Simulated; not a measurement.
# Ag4S4Hg2, r2SCAN: a self-consistent calculation at fixed positions

Program: an electronic-structure code (development build), plane waves with its own PAW datasets. The cell is a crystal's, with a point defect. It was generated, and needn't be a real material.

## Input

Lengths are in Å, energies in eV and positions fractional. Keys for the starting density, mixing and convergence are left out.

```yaml
crystal:
  lattice:
    - [4.010715, 0.039823, -0.02102]
    - [0.078918, 7.699693, -0.217974]
    - [-1.956302, -0.190363, 6.343218]
  atoms:
    - { symbol: Ag, position: [0.622743, 0.14661, 0.409313] }
    - { symbol: S, position: [0.374075, 0.655683, 0.091135] }
    - { symbol: Ag, position: [0.365038, 0.845866, 0.590169] }
    - { symbol: Ag, position: [0.61738, 0.349983, 0.903894] }
    - { symbol: Hg, position: [0.006349, 0.003191, 0.00729] }
    - { symbol: Hg, position: [5.1e-05, 0.508901, 0.513545] }
    - { symbol: S, position: [0.206143, 0.368768, 0.238002] }
    - { symbol: Ag, position: [0.797756, 0.872326, 0.266208] }
    - { symbol: S, position: [0.792951, 0.636895, 0.757635] }
    - { symbol: S, position: [0.189228, 0.127807, 0.726999] }
kpoints:
  mp_grid: { grid: [5, 3, 3], shift: [0.5, 0.5, 0.0] }
magnetization:
  spin_polarized: false
scf:
  occupations: { method: methfessel_paxton, width: 0.0493 }
  lower_state_search: "off"
hamiltonian:
  pseudopotentials: { kind: paw }
  xc: r2scan
basis:
  ecutwfc: 500
```

## Result

- Free energy: -61692.2386 eV per cell, -6169.2239 eV per atom (its zero depends on the PAW datasets)
- Energy extrapolated to zero smearing: -61692.2384 eV per cell
- Valence electrons: 140
- k-points at the start of the run: 23
- Spin: not polarised

Electrons near each atom are the smooth valence density's integral over a sphere (radii in Å: Ag 1.40, S 1.32, Hg 1.40). The spheres may overlap, only waves up to 11 Å⁻¹ are summed, and the values aren't ionic charges.

| Atom | Electrons |
|---|---|
| Ag 1 | 18.12 |
| S 2 | 5.16 |
| Ag 3 | 18.13 |
| Ag 4 | 18.00 |
| Hg 5 | 18.70 |
| Hg 6 | 18.78 |
| S 7 | 5.29 |
| Ag 8 | 18.35 |
| S 9 | 5.49 |
| S 10 | 5.40 |

Long-wave Fourier components of the smooth valence density, as its integral over the cell times exp(-iG·r), in electrons:

| h k l | d, Å | Re | Im |
|---|---|---|---|
| 0 1 0 | 7.690 | 16.3 | 0.27 |
| 0 0 1 | 6.325 | -12.3 | -4.45 |
| 0 1 -1 | 5.023 | 1.88 | 4.50 |
| 0 1 1 | 4.758 | 8.46 | -24.4 |
| 0 2 0 | 3.845 | 13.0 | 18.8 |
| 1 0 0 | 3.826 | 3.59 | 16.5 |
| 1 0 -1 | 3.819 | -9.11 | 11.7 |
| 1 1 -1 | 3.471 | 7.34 | -11.1 |
| 1 1 0 | 3.430 | 8.12 | 11.7 |
| 1 -1 0 | 3.422 | -10.7 | -6.96 |
| 1 -1 -1 | 3.372 | 26.8 | 3.18 |
| 0 2 -1 | 3.369 | 2.85 | 10.5 |
| 0 2 1 | 3.208 | 2.57 | 6.80 |
| 0 0 2 | 3.163 | 21.4 | 7.92 |

This state isn't known to be the ground state.
